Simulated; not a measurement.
# Tb2Rh2, r2SCAN: a self-consistent calculation at fixed positions

Program: an electronic-structure code (development build), plane waves with its own PAW datasets. The cell matches entry 2310184 of the Crystallography Open Database, at 0.978 times its volume per atom.

## Input

Lengths are in Å, energies in eV and positions fractional. Keys for the starting density, mixing and convergence are left out.

```yaml
crystal:
  lattice:
    - [3.39165938, 3.39165938, 0.0]
    - [0.0, 3.39165938, 3.39165938]
    - [3.39165938, 0.0, 3.39165938]
  atoms:
    - { symbol: Tb, position: [0.25, 0.25, 0.25] }
    - { symbol: Tb, position: [0.75, 0.75, 0.75] }
    - { symbol: Rh, position: [0.0, 0.0, 0.0] }
    - { symbol: Rh, position: [0.5, 0.5, 0.5] }
kpoints:
  mp_grid: { grid: [5, 5, 5], shift: [0.0, 0.0, 0.0] }
magnetization:
  spin_polarized: true
scf:
  occupations: { method: cold, width: 0.1728 }
hamiltonian:
  pseudopotentials: { kind: paw }
  xc: r2scan
basis:
  ecutwfc: 500
```

## Result

- Free energy: -32747.7422 eV per cell, -8186.9355 eV per atom (its zero depends on the PAW datasets)
- Energy extrapolated to zero smearing: -32747.7387 eV per cell
- Valence electrons: 72
- k-points at the start of the run: 63 (the crystal's symmetry wasn't imposed)
- Spin: collinear
- Total spin moment of the cell: about 12.0 μB

Electrons near each atom are the smooth valence density's integral over a sphere (radii in Å: Tb 1.40, Rh 1.40). The spheres may overlap, only waves up to 11 Å⁻¹ are summed, and the values aren't ionic charges. The spin moments are the program's own, from other spheres that don't overlap.

| Atom | Electrons | Spin moment, μB |
|---|---|---|
| Tb 1 | 16.88 | 6.03 |
| Tb 2 | 16.88 | 6.03 |
| Rh 3 | 16.32 | -0.18 |
| Rh 4 | 16.32 | -0.18 |

Long-wave Fourier components of the smooth valence density, as its integral over the cell times exp(-iG·r), in electrons:

| h k l | d, Å | Re | Im |
|---|---|---|---|
| 1 1 0 | 3.392 | -1.46 | 0.00 |
| 1 0 1 | 3.392 | -1.46 | 0.00 |
| 0 1 1 | 3.392 | -1.46 | 0.00 |
| 0 1 -1 | 2.398 | 35.9 | 0.00 |
| 2 1 1 | 2.398 | 35.9 | 0.00 |
| 1 0 -1 | 2.398 | 35.9 | 0.00 |
| 1 2 1 | 2.398 | 35.9 | 0.00 |
| 1 -1 0 | 2.398 | 35.9 | 0.00 |
| 1 1 2 | 2.398 | 35.9 | 0.00 |
| 0 0 2 | 1.958 | -2.04 | 0.00 |
| 0 2 0 | 1.958 | -2.09 | 0.00 |
| 2 0 0 | 1.958 | -2.05 | 0.00 |
| 2 2 2 | 1.958 | -2.04 | 0.00 |
| 2 2 0 | 1.696 | 21.6 | 0.00 |

This state isn't known to be the ground state. An open f shell has many self-consistent states, and a run often ends in a higher one.
